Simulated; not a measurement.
# Yb2Se2, PBE: a self-consistent calculation at fixed positions

Program: an electronic-structure code (development build), plane waves with its own PAW datasets. The cell is strained, with displaced atoms. It was generated, and needn't be a real material.

## Input

Lengths are in Å, energies in eV and positions fractional. Keys for the starting density, mixing and convergence are left out.

```yaml
crystal:
  lattice:
    - [-3.004261, -0.044866, 3.056845]
    - [3.062475, -0.029549, 3.115058]
    - [0.015318, 5.96479, -0.074415]
  atoms:
    - { symbol: Yb, position: [0.994687, 0.008123, 0.496444] }
    - { symbol: Yb, position: [0.44811, 0.487073, 0.006587] }
    - { symbol: Se, position: [0.004572, 0.022356, 0.968896] }
    - { symbol: Se, position: [0.567115, 0.471716, 0.50183] }
kpoints:
  mp_grid: { grid: [4, 4, 3], shift: [0.5, 0.5, 0.0] }
magnetization:
  spin_polarized: false
scf:
  occupations: { method: fermi_dirac }
  lower_state_search: "off"
hamiltonian:
  pseudopotentials: { kind: paw }
  xc: pbe
basis:
  ecutwfc: 420
```

## Result

- Free energy: -38535.4226 eV per cell, -9633.8557 eV per atom (its zero depends on the PAW datasets)
- Energy extrapolated to zero smearing: -38535.3782 eV per cell
- Valence electrons: 80
- k-points at the start of the run: 24
- Spin: not polarised

Electrons near each atom are the smooth valence density's integral over a sphere (radii in Å: Yb 1.40, Se 1.40). The spheres may overlap, only waves up to 11 Å⁻¹ are summed, and the values aren't ionic charges.

| Atom | Electrons |
|---|---|
| Yb 1 | 22.05 |
| Yb 2 | 22.02 |
| Se 3 | 15.12 |
| Se 4 | 15.11 |

Long-wave Fourier components of the smooth valence density, as its integral over the cell times exp(-iG·r), in electrons:

| h k l | d, Å | Re | Im |
|---|---|---|---|
| 0 0 1 | 5.963 | -0.29 | 1.62 |
| 0 1 0 | 4.367 | 0.13 | -6.82 |
| 1 0 0 | 4.285 | 2.16 | -0.56 |
| 0 1 -1 | 3.546 | -12.5 | -2.61 |
| 1 0 -1 | 3.515 | -11.9 | -14.2 |
| 0 1 1 | 3.501 | -11.9 | 2.46 |
| 1 0 1 | 3.446 | -12.2 | -9.03 |
| 1 1 0 | 3.085 | 53.9 | 1.77 |
| 1 -1 0 | 3.033 | 52.7 | 0.44 |
| 0 0 2 | 2.982 | 53.7 | 3.27 |
| 1 1 -1 | 2.768 | -1.96 | 6.14 |
| 1 1 1 | 2.713 | -0.72 | 8.30 |
| 1 -1 -1 | 2.709 | 1.10 | 8.19 |
| 1 -1 1 | 2.697 | 1.15 | 10.3 |

This state isn't known to be the ground state.
